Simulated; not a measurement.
# PRh2, a composed functional: a self-consistent calculation at fixed positions

Program: an electronic-structure code (development build), plane waves with its own PAW datasets. The cell is strained, with displaced atoms. It was generated, and needn't be a real material.

## Input

Lengths are in Å, energies in eV and positions fractional. Keys for the starting density, mixing and convergence are left out.

```yaml
crystal:
  lattice:
    - [0.042355, 2.753978, 2.704697]
    - [2.857278, 0.000646, 2.746406]
    - [2.83808, 2.776487, 0.019845]
  atoms:
    - { symbol: P, position: [0.989323, 0.934264, 0.080593] }
    - { symbol: Rh, position: [0.248952, 0.289102, 0.206282] }
    - { symbol: Rh, position: [0.736164, 0.711834, 0.696889] }
kpoints:
  mp_grid: { grid: [6, 6, 6], shift: [0.5, 0.0, 0.5] }
magnetization:
  spin_polarized: false
scf:
  occupations: { method: methfessel_paxton, width: 0.0102 }
  lower_state_search: "off"
hamiltonian:
  pseudopotentials: { kind: paw }
  xc: { exchange: r2scan, correlation: pbesol }
basis:
  ecutwfc: 500
```

## Result

- Free energy: -13608.4363 eV per cell, -4536.1454 eV per atom (its zero depends on the PAW datasets)
- Energy extrapolated to zero smearing: -13608.4363 eV per cell
- Valence electrons: 39
- k-points at the start of the run: 108
- Spin: not polarised

Electrons near each atom are the smooth valence density's integral over a sphere (radii in Å: P 1.39, Rh 1.40). The spheres may overlap, only waves up to 11 Å⁻¹ are summed, and the values aren't ionic charges.

| Atom | Electrons |
|---|---|
| P 1 | 6.17 |
| Rh 2 | 16.78 |
| Rh 3 | 16.90 |

Long-wave Fourier components of the smooth valence density, as the integral over the cell of the density times exp(-iG·r), in electrons:

| h k l | d, Å | Re | Im |
|---|---|---|---|
| 0 1 0 | 3.220 | -3.65 | 0.85 |
| 1 1 1 | 3.220 | 8.61 | 2.35 |
| 0 0 1 | 3.189 | 1.02 | -1.16 |
| 1 0 0 | 3.155 | 1.06 | 0.10 |
| 0 1 1 | 2.826 | -17.2 | -6.01 |
| 1 0 1 | 2.765 | -17.4 | -7.59 |
| 1 1 0 | 2.715 | -17.6 | -0.07 |
| 1 1 2 | 1.985 | 10.1 | 7.41 |
| 1 2 1 | 1.980 | 10.8 | 3.87 |
| 1 -1 0 | 1.968 | 13.0 | 0.54 |
| 0 1 -1 | 1.945 | 12.0 | -3.61 |
| 1 0 -1 | 1.936 | 12.4 | -3.11 |
| 2 1 1 | 1.929 | 11.2 | 4.55 |
| 1 2 2 | 1.708 | -4.56 | -3.46 |

This state isn't known to be the ground state.
